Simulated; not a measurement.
# Au2Cu2Se10Rb2, PBE: a self-consistent calculation at fixed positions

Program: an electronic-structure code (development build), plane waves with its own PAW datasets. The cell is a known structure type with other elements put in, then strained and with its atoms displaced. It was generated, and needn't be a real material.

## Input

Lengths are in Å, energies in eV and positions fractional. Keys for the starting density, mixing and convergence are left out.

```yaml
crystal:
  lattice:
    - [6.176194, -0.085478, 0.020717]
    - [-0.099339, 7.341426, -0.043516]
    - [-1.860113, -0.026473, 8.977653]
  atoms:
    - { symbol: Au, position: [0.500728, 0.993142, 0.50033] }
    - { symbol: Au, position: [0.509068, 0.490787, 0.510729] }
    - { symbol: Cu, position: [0.115135, 0.233643, 0.606325] }
    - { symbol: Cu, position: [0.896428, 0.740861, 0.390522] }
    - { symbol: Se, position: [0.737162, 0.264986, 0.631232] }
    - { symbol: Se, position: [0.266051, 0.751852, 0.360134] }
    - { symbol: Se, position: [0.700905, 0.255682, 0.885148] }
    - { symbol: Se, position: [0.280784, 0.758704, 0.102753] }
    - { symbol: Se, position: [0.029392, 0.744175, 0.663251] }
    - { symbol: Se, position: [0.959029, 0.249968, 0.329371] }
    - { symbol: Se, position: [0.304091, 0.998663, 0.714155] }
    - { symbol: Se, position: [0.696579, 0.484632, 0.293439] }
    - { symbol: Se, position: [0.680742, 0.018344, 0.281647] }
    - { symbol: Se, position: [0.302664, 0.511465, 0.70377] }
    - { symbol: Rb, position: [0.254091, 0.249331, 0.046518] }
    - { symbol: Rb, position: [0.764163, 0.74859, 0.957902] }
kpoints:
  mp_grid: { grid: [3, 3, 2], shift: [0.5, 0.5, 0.5] }
magnetization:
  spin_polarized: false
scf:
  occupations: { method: fermi_dirac }
  lower_state_search: "off"
hamiltonian:
  pseudopotentials: { kind: paw }
  xc: pbe
basis:
  ecutwfc: 420
```

## Result

- Free energy: -100777.9418 eV per cell, -6298.6214 eV per atom (its zero depends on the PAW datasets)
- Energy extrapolated to zero smearing: -100777.8156 eV per cell
- Valence electrons: 254
- k-points at the start of the run: 9
- Spin: not polarised

Electrons near each atom are the smooth valence density's integral over a sphere (radii in Å: Au 1.40, Cu 1.40, Se 1.40, Rb 1.40). The spheres may overlap, only waves up to 11 Å⁻¹ are summed, and the values aren't ionic charges.

| Atom | Electrons |
|---|---|
| Au 1 | 17.97 |
| Au 2 | 18.08 |
| Cu 3 | 18.76 |
| Cu 4 | 18.69 |
| Se 5 | 15.24 |
| Se 6 | 15.14 |
| Se 7 | 14.94 |
| Se 8 | 14.96 |
| Se 9 | 15.01 |
| Se 10 | 15.07 |
| Se 11 | 15.11 |
| Se 12 | 15.11 |
| Se 13 | 15.08 |
| Se 14 | 15.15 |
| Rb 15 | 7.46 |
| Rb 16 | 7.48 |

Long-wave Fourier components of the smooth valence density, as its integral over the cell times exp(-iG·r), in electrons:

| h k l | d, Å | Re | Im |
|---|---|---|---|
| 0 0 1 | 8.983 | -75.1 | 0.60 |
| 0 1 0 | 7.339 | -0.67 | -2.04 |
| 1 0 0 | 6.050 | -7.66 | 0.09 |
| 0 1 -1 | 5.716 | -26.3 | 3.12 |
| 0 1 1 | 5.651 | 31.2 | -0.17 |
| 1 0 -1 | 5.559 | -28.6 | 0.04 |
| 1 -1 0 | 4.737 | -29.6 | -9.60 |
| 1 0 1 | 4.610 | 25.6 | -2.51 |
| 1 1 0 | 4.603 | 26.9 | -1.68 |
| 0 0 2 | 4.492 | -10.1 | -3.67 |
| 1 -1 -1 | 4.474 | -15.9 | -3.88 |
| 1 1 -1 | 4.390 | 13.1 | 1.98 |
| 1 0 -2 | 4.010 | 31.9 | -1.38 |
| 1 -1 1 | 3.954 | 6.17 | 7.42 |

This state isn't known to be the ground state.
